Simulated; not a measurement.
# As4Li4O12Pt, r2SCAN: a self-consistent calculation at fixed positions

Program: an electronic-structure code (development build), plane waves with its own PAW datasets. The cell is a crystal's, with a point defect. It was generated, and needn't be a real material. It carries a charge of -1 e.

## Input

Lengths are in Å, energies in eV and positions fractional. Keys for the starting density, mixing and convergence are left out.

```yaml
crystal:
  lattice:
    - [7.568948, 4.376599, -0.003411]
    - [-2.526267, 4.382288, -0.000626]
    - [0.00027, -2.922082, 4.941892]
  atoms:
    - { symbol: As, position: [0.16287, 0.507742, 0.015684] }
    - { symbol: As, position: [0.671692, 0.979205, 0.005833] }
    - { symbol: As, position: [0.330472, 0.986081, 0.970135] }
    - { symbol: As, position: [0.820926, 0.479235, 0.972219] }
    - { symbol: Li, position: [0.071094, 0.203205, 0.40724] }
    - { symbol: Li, position: [0.560118, 0.706912, 0.411613] }
    - { symbol: Li, position: [0.433123, 0.29524, 0.584256] }
    - { symbol: Li, position: [0.92697, 0.802497, 0.591509] }
    - { symbol: O, position: [0.167418, 0.69158, 0.780985] }
    - { symbol: O, position: [0.653437, 0.197485, 0.778787] }
    - { symbol: O, position: [0.470547, 0.767534, 0.796771] }
    - { symbol: O, position: [0.969489, 0.266564, 0.782169] }
    - { symbol: O, position: [0.274055, 0.226821, 0.79284] }
    - { symbol: O, position: [0.776147, 0.706137, 0.795667] }
    - { symbol: O, position: [0.349793, 0.813584, 0.22767] }
    - { symbol: O, position: [0.854492, 0.323512, 0.237507] }
    - { symbol: O, position: [0.029354, 0.726164, 0.227189] }
    - { symbol: O, position: [0.531441, 0.23502, 0.219316] }
    - { symbol: O, position: [0.221851, 0.289773, 0.223206] }
    - { symbol: O, position: [0.73081, 0.77465, 0.219005] }
    - { symbol: Pt, position: [0.7089, 0.165462, 0.500776] }
kpoints:
  mp_grid: { grid: [2, 4, 4], shift: [0.0, 0.5, 0.0] }
magnetization:
  spin_polarized: false
scf:
  occupations: { method: methfessel_paxton, width: 0.0731 }
  lower_state_search: "off"
hamiltonian:
  pseudopotentials: { kind: paw }
  xc: r2scan
total_charge: -1
basis:
  ecutwfc: 500
```

## Result

- Free energy: -39619.2493 eV per cell, -1886.6309 eV per atom (its zero depends on the PAW datasets)
- Energy extrapolated to zero smearing: -39619.2495 eV per cell
- Valence electrons: 163
- k-points at the start of the run: 16
- Spin: not polarised

Electrons near each atom are the smooth valence density's integral over a sphere (radii in Å: As 1.40, Li 1.40, O 0.95, Pt 1.40). The spheres may overlap, only waves up to 11 Å⁻¹ are summed, and the values aren't ionic charges.

| Atom | Electrons |
|---|---|
| As 1 | 15.28 |
| As 2 | 15.46 |
| As 3 | 15.43 |
| As 4 | 15.89 |
| Li 5 | 2.91 |
| Li 6 | 3.05 |
| Li 7 | 2.92 |
| Li 8 | 2.87 |
| O 9 | 5.79 |
| O 10 | 6.10 |
| O 11 | 5.82 |
| O 12 | 5.78 |
| O 13 | 5.76 |
| O 14 | 5.87 |
| O 15 | 5.71 |
| O 16 | 5.70 |
| O 17 | 5.72 |
| O 18 | 5.78 |
| O 19 | 5.70 |
| O 20 | 5.89 |
| Pt 21 | 18.22 |

Long-wave Fourier components of the smooth valence density, as the integral over the cell of the density times exp(-iG·r), in electrons:

| h k l | d, Å | Re | Im |
|---|---|---|---|
| 1 0 0 | 8.384 | -4.31 | 16.6 |
| 0 0 1 | 4.941 | 39.0 | 1.97 |
| 1 0 -1 | 4.909 | 3.56 | -12.2 |
| 0 1 -1 | 4.503 | -8.13 | 13.3 |
| 0 1 0 | 4.502 | 5.36 | -10.7 |
| 1 1 -1 | 4.202 | -36.6 | -12.8 |
| 1 -1 0 | 4.197 | -38.1 | 4.83 |
| 2 0 0 | 4.192 | -39.4 | -6.93 |
| 1 0 1 | 3.810 | 2.04 | -13.1 |
| 1 1 0 | 3.770 | -19.2 | 6.37 |
| 1 -1 1 | 3.768 | -13.9 | -3.32 |
| 2 0 -1 | 3.767 | -16.2 | 8.00 |
| 2 1 -1 | 3.289 | 11.3 | -6.29 |
| 2 -1 0 | 3.285 | 0.30 | -9.18 |

This state isn't known to be the ground state.
